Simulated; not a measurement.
# Cl2B2N2H10, r2SCAN: a self-consistent calculation at fixed positions

Program: an electronic-structure code (development build), plane waves with its own PAW datasets. The cell is strained, with displaced atoms. It was generated, and needn't be a real material.

## Input

Lengths are in Å, energies in eV and positions fractional. Keys for the starting density, mixing and convergence are left out.

```yaml
crystal:
  lattice:
    - [3.291682, 2.886658, 0.006648]
    - [3.348498, -2.950954, -0.022719]
    - [0.01988, -0.041109, -8.110081]
  atoms:
    - { symbol: Cl, position: [0.654626, 0.343153, 0.151355] }
    - { symbol: Cl, position: [0.343584, 0.661737, 0.657417] }
    - { symbol: B, position: [0.856014, 0.139411, 0.972937] }
    - { symbol: B, position: [0.149788, 0.851693, 0.470803] }
    - { symbol: "N", position: [0.103, 0.897333, 0.04293] }
    - { symbol: "N", position: [0.898789, 0.103783, 0.548622] }
    - { symbol: H, position: [0.95991, 0.311189, 0.909933] }
    - { symbol: H, position: [0.031068, 0.689429, 0.408906] }
    - { symbol: H, position: [0.689506, 0.026401, 0.909965] }
    - { symbol: H, position: [0.307053, 0.972296, 0.407521] }
    - { symbol: H, position: [0.215541, 0.785652, 0.950024] }
    - { symbol: H, position: [0.793595, 0.205631, 0.451253] }
    - { symbol: H, position: [0.01002, 0.736234, 0.114568] }
    - { symbol: H, position: [0.99144, 0.248778, 0.612873] }
    - { symbol: H, position: [0.258622, 0.987846, 0.117624] }
    - { symbol: H, position: [0.740138, 0.012514, 0.615758] }
kpoints:
  mp_grid: { grid: [4, 4, 3], shift: [0.0, 0.5, 0.0] }
magnetization:
  spin_polarized: false
scf:
  occupations: { method: cold, width: 0.0298 }
  lower_state_search: "off"
hamiltonian:
  pseudopotentials: { kind: paw }
  xc: r2scan
basis:
  ecutwfc: 500
```

## Result

- Free energy: -3416.2627 eV per cell, -213.5164 eV per atom (its zero depends on the PAW datasets)
- Energy extrapolated to zero smearing: -3416.2627 eV per cell
- Valence electrons: 40
- k-points at the start of the run: 24
- Spin: not polarised

Electrons near each atom are the smooth valence density's integral over a sphere (radii in Å: Cl 1.28, B 1.15, N 1.02, H 0.66). The spheres may overlap, only waves up to 11 Å⁻¹ are summed, and the values aren't ionic charges.

| Atom | Electrons |
|---|---|
| Cl 1 | 6.34 |
| Cl 2 | 6.35 |
| B 3 | 4.08 |
| B 4 | 3.94 |
| N 5 | 5.64 |
| N 6 | 5.71 |
| H 7 | 0.93 |
| H 8 | 0.92 |
| H 9 | 0.92 |
| H 10 | 0.93 |
| H 11 | 0.98 |
| H 12 | 1.01 |
| H 13 | 0.90 |
| H 14 | 1.06 |
| H 15 | 0.92 |
| H 16 | 0.97 |

Long-wave Fourier components of the smooth valence density, as its integral over the cell times exp(-iG·r), in electrons:

| h k l | d, Å | Re | Im |
|---|---|---|---|
| 0 0 1 | 8.110 | 0.25 | 0.25 |
| 0 1 0 | 4.426 | 6.48 | 0.12 |
| 1 0 0 | 4.342 | 6.19 | -0.06 |
| 0 0 2 | 4.055 | 9.77 | -10.8 |
| 0 1 1 | 3.903 | -3.10 | -1.81 |
| 0 1 -1 | 3.868 | 2.86 | -2.11 |
| 1 0 -1 | 3.835 | -2.90 | 1.96 |
| 1 0 1 | 3.821 | 2.65 | 2.09 |
| 1 1 0 | 3.320 | 19.2 | -0.13 |
| 1 1 1 | 3.077 | 0.24 | 0.42 |
| 1 1 -1 | 3.067 | -0.03 | -0.03 |
| 0 1 2 | 3.006 | 8.02 | 1.06 |
| 0 1 -2 | 2.974 | 8.37 | -1.35 |
| 1 0 -2 | 2.970 | 8.04 | -1.12 |

This state isn't known to be the ground state.
